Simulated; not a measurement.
# Te4Au2Cl2, PBE0: a self-consistent calculation at fixed positions

Program: an electronic-structure code (development build), plane waves with its own PAW datasets. The cell matches entry 1510090 of the Crystallography Open Database, at 0.993 times its volume per atom.

## Input

Lengths are in Å, energies in eV and positions fractional. Keys for the starting density, mixing and convergence are left out.

```yaml
crystal:
  lattice:
    - [4.010509, 0.0, 0.0]
    - [2.005255, -5.919491, 0.0]
    - [0.0, 0.0, -8.752288]
  atoms:
    - { symbol: Te, position: [0.61077, 0.77846, 0.94839] }
    - { symbol: Te, position: [0.38923, 0.22154, 0.44839] }
    - { symbol: Te, position: [0.38923, 0.22154, 0.05161] }
    - { symbol: Te, position: [0.61077, 0.77846, 0.55161] }
    - { symbol: Au, position: [0.08659, 0.82682, 0.75] }
    - { symbol: Au, position: [0.91341, 0.17318, 0.25] }
    - { symbol: Cl, position: [0.8391, 0.3218, 0.75] }
    - { symbol: Cl, position: [0.1609, 0.6782, 0.25] }
kpoints:
  mp_grid: { grid: [3, 2, 1], shift: [0, 0, 0] }
magnetization:
  spin_polarized: false
scf:
  occupations: { method: fermi_dirac }
hamiltonian:
  pseudopotentials: { kind: paw }
  xc: pbe0
basis:
  ecutwfc: 420
```

## Result

The hybrid ran on the mesh above. Its free energy and density were then corrected to a 5×3×2 mesh, by adding the change that a PBE run showed between the two meshes.

- Free energy: -56395.2564 eV per cell, -7049.4070 eV per atom (its zero depends on the PAW datasets)
- Valence electrons: 116
- k-points at the start of the run: 4
- Spin: not polarised

Electrons near each atom are the smooth valence density's integral over a sphere (radii in Å: Te 1.40, Au 1.40, Cl 1.28). The spheres may overlap, only waves up to 11 Å⁻¹ are summed, and the values aren't ionic charges.

| Atom | Electrons |
|---|---|
| Te 1 | 14.04 |
| Te 2 | 14.04 |
| Te 3 | 14.04 |
| Te 4 | 14.04 |
| Au 5 | 17.95 |
| Au 6 | 17.95 |
| Cl 7 | 6.19 |
| Cl 8 | 6.19 |

Long-wave Fourier components of the smooth valence density, as its integral over the cell times exp(-iG·r), in electrons:

| h k l | d, Å | Re | Im |
|---|---|---|---|
| 0 1 0 | 5.920 | 19.8 | 0.00 |
| 0 1 1 | 4.903 | -33.6 | 0.00 |
| 0 1 -1 | 4.903 | 33.6 | 0.00 |
| 0 0 2 | 4.376 | -2.01 | 0.00 |
| 1 0 0 | 3.799 | -5.43 | 0.00 |
| 1 1 0 | 3.799 | -5.43 | 0.00 |
| 0 1 2 | 3.519 | -2.53 | 0.00 |
| 0 1 -2 | 3.519 | -2.53 | 0.00 |
| 1 0 1 | 3.485 | -2.05 | 0.00 |
| 1 0 -1 | 3.485 | 2.05 | 0.00 |
| 1 1 1 | 3.485 | 2.05 | 0.00 |
| 1 1 -1 | 3.485 | -2.05 | 0.00 |
| 0 2 0 | 2.960 | -52.1 | 0.00 |
| 1 0 2 | 2.869 | -44.6 | 0.00 |

This state isn't known to be the ground state.
